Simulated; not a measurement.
# B2Ru3Er, PBE: a self-consistent calculation at fixed positions

Program: an electronic-structure code (development build), plane waves with its own PAW datasets. The cell matches entry 1510672 of the Crystallography Open Database, at 1.047 times its volume per atom.

## Input

Lengths are in Å, energies in eV and positions fractional. Keys for the starting density, mixing and convergence are left out.

```yaml
crystal:
  lattice:
    - [2.775818, 4.807857, 0.0]
    - [-2.775818, 4.807857, 0.0]
    - [0.0, 0.0, 3.063707]
  atoms:
    - { symbol: B, position: [0.3333, 0.3334, 0.0] }
    - { symbol: B, position: [0.6666, 0.6667, 0.0] }
    - { symbol: Ru, position: [0.5, 0.5, 0.5] }
    - { symbol: Ru, position: [0.5, 0.0, 0.5] }
    - { symbol: Ru, position: [0.0, 0.5, 0.5] }
    - { symbol: Er, position: [0.0, 0.0, 0.0] }
kpoints:
  mp_grid: { grid: [4, 4, 6], shift: [0.0, 0.0, 0.5] }
magnetization:
  spin_polarized: false
scf:
  occupations: { method: fermi_dirac }
  lower_state_search: "off"
hamiltonian:
  pseudopotentials: { kind: paw }
  xc: pbe
basis:
  ecutwfc: 420
```

## Result

- Free energy: -30036.3059 eV per cell, -5006.0510 eV per atom (its zero depends on the PAW datasets)
- Energy extrapolated to zero smearing: -30035.9943 eV per cell
- Valence electrons: 76
- k-points at the start of the run: 21
- Spin: not polarised

Electrons near each atom are the smooth valence density's integral over a sphere (radii in Å: B 1.15, Ru 1.40, Er 1.40). The spheres may overlap, only waves up to 11 Å⁻¹ are summed, and the values aren't ionic charges.

| Atom | Electrons |
|---|---|
| B 1 | 3.06 |
| B 2 | 3.06 |
| Ru 3 | 15.40 |
| Ru 4 | 15.40 |
| Ru 5 | 15.40 |
| Er 6 | 20.03 |

Long-wave Fourier components of the smooth valence density, as its integral over the cell times exp(-iG·r), in electrons:

| h k l | d, Å | Re | Im |
|---|---|---|---|
| 0 1 0 | 4.808 | 3.05 | 0.00 |
| 1 0 0 | 4.808 | 3.05 | 0.00 |
| 1 1 0 | 4.808 | 3.05 | 0.00 |
| 0 0 1 | 3.064 | -11.9 | 0.00 |
| 1 -1 0 | 2.776 | 7.06 | 0.00 |
| 1 2 0 | 2.776 | 7.06 | 0.00 |
| 2 1 0 | 2.776 | 7.06 | 0.00 |
| 0 1 1 | 2.584 | 20.3 | 0.00 |
| 0 1 -1 | 2.584 | 20.3 | 0.00 |
| 1 0 1 | 2.584 | 20.3 | 0.00 |
| 1 0 -1 | 2.584 | 20.3 | 0.00 |
| 1 1 1 | 2.584 | 20.3 | 0.00 |
| 1 1 -1 | 2.584 | 20.3 | 0.00 |
| 0 2 0 | 2.404 | 34.0 | 0.00 |

This state isn't known to be the ground state.
